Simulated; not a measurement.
# NbMoF6, a composed functional: a self-consistent calculation at fixed positions

Program: an electronic-structure code (development build), plane waves with its own PAW datasets. The cell is a known structure type with other elements put in, then strained and with its atoms displaced. It was generated, and needn't be a real material.

## Input

Lengths are in Å, energies in eV and positions fractional. Keys for the starting density, mixing and convergence are left out.

```yaml
crystal:
  lattice:
    - [-0.081227, 5.689948, 0.000658]
    - [5.612415, -0.081227, -0.113375]
    - [2.852085, 2.803858, -4.292235]
  atoms:
    - { symbol: Nb, position: [0.997876, 0.973285, 0.998148] }
    - { symbol: Mo, position: [0.517631, 0.49226, 0.978982] }
    - { symbol: F, position: [0.245193, 0.242566, 0.980259] }
    - { symbol: F, position: [0.212621, 0.716614, 0.016073] }
    - { symbol: F, position: [0.769425, 0.759524, 0.998858] }
    - { symbol: F, position: [0.758056, 0.226248, 0.978637] }
    - { symbol: F, position: [0.215397, 0.250831, 0.53907] }
    - { symbol: F, position: [0.790159, 0.791004, 0.435998] }
kpoints:
  mp_grid: { grid: [4, 4, 4], shift: [0.0, 0.5, 0.0] }
magnetization:
  spin_polarized: false
scf:
  occupations: { method: fermi_dirac, width: 0.1267 }
  lower_state_search: "off"
hamiltonian:
  pseudopotentials: { kind: paw }
  xc:
    exchange: { pbe: { weight: 1.0, kappa: 0.966, mu: 0.1281 } }
    correlation: lyp
basis:
  ecutwfc: 420
```

## Result

- Free energy: -14186.9474 eV per cell, -1773.3684 eV per atom (its zero depends on the PAW datasets)
- Energy extrapolated to zero smearing: -14186.7904 eV per cell
- Valence electrons: 69
- k-points at the start of the run: 32
- Spin: not polarised

Electrons near each atom are the smooth valence density's integral over a sphere (radii in Å: Nb 1.40, Mo 1.40, F 0.96). The spheres may overlap, only waves up to 11 Å⁻¹ are summed, and the values aren't ionic charges.

| Atom | Electrons |
|---|---|
| Nb 1 | 12.71 |
| Mo 2 | 12.53 |
| F 3 | 6.77 |
| F 4 | 6.76 |
| F 5 | 6.87 |
| F 6 | 6.75 |
| F 7 | 6.72 |
| F 8 | 6.76 |

Long-wave Fourier components of the smooth valence density, as its integral over the cell times exp(-iG·r), in electrons:

| h k l | d, Å | Re | Im |
|---|---|---|---|
| 0 1 1 | 4.765 | 3.83 | -0.12 |
| 1 0 1 | 4.723 | 1.93 | 0.14 |
| 1 0 0 | 4.720 | 4.59 | 1.31 |
| 0 1 0 | 4.590 | 0.55 | 0.65 |
| 0 0 1 | 4.233 | 31.6 | 1.53 |
| 1 -1 0 | 4.052 | 30.3 | -0.86 |
| 1 1 1 | 3.937 | 29.7 | 4.69 |
| 1 -1 -1 | 2.970 | 4.29 | -3.73 |
| 1 1 2 | 2.925 | 3.30 | 5.17 |
| 1 -1 1 | 2.886 | 3.47 | -2.09 |
| 2 0 1 | 2.844 | 3.49 | -1.79 |
| 1 1 0 | 2.842 | 3.28 | 5.50 |
| 0 2 1 | 2.804 | 3.06 | -2.55 |
| 0 1 2 | 2.563 | -2.03 | -0.45 |

This state isn't known to be the ground state.
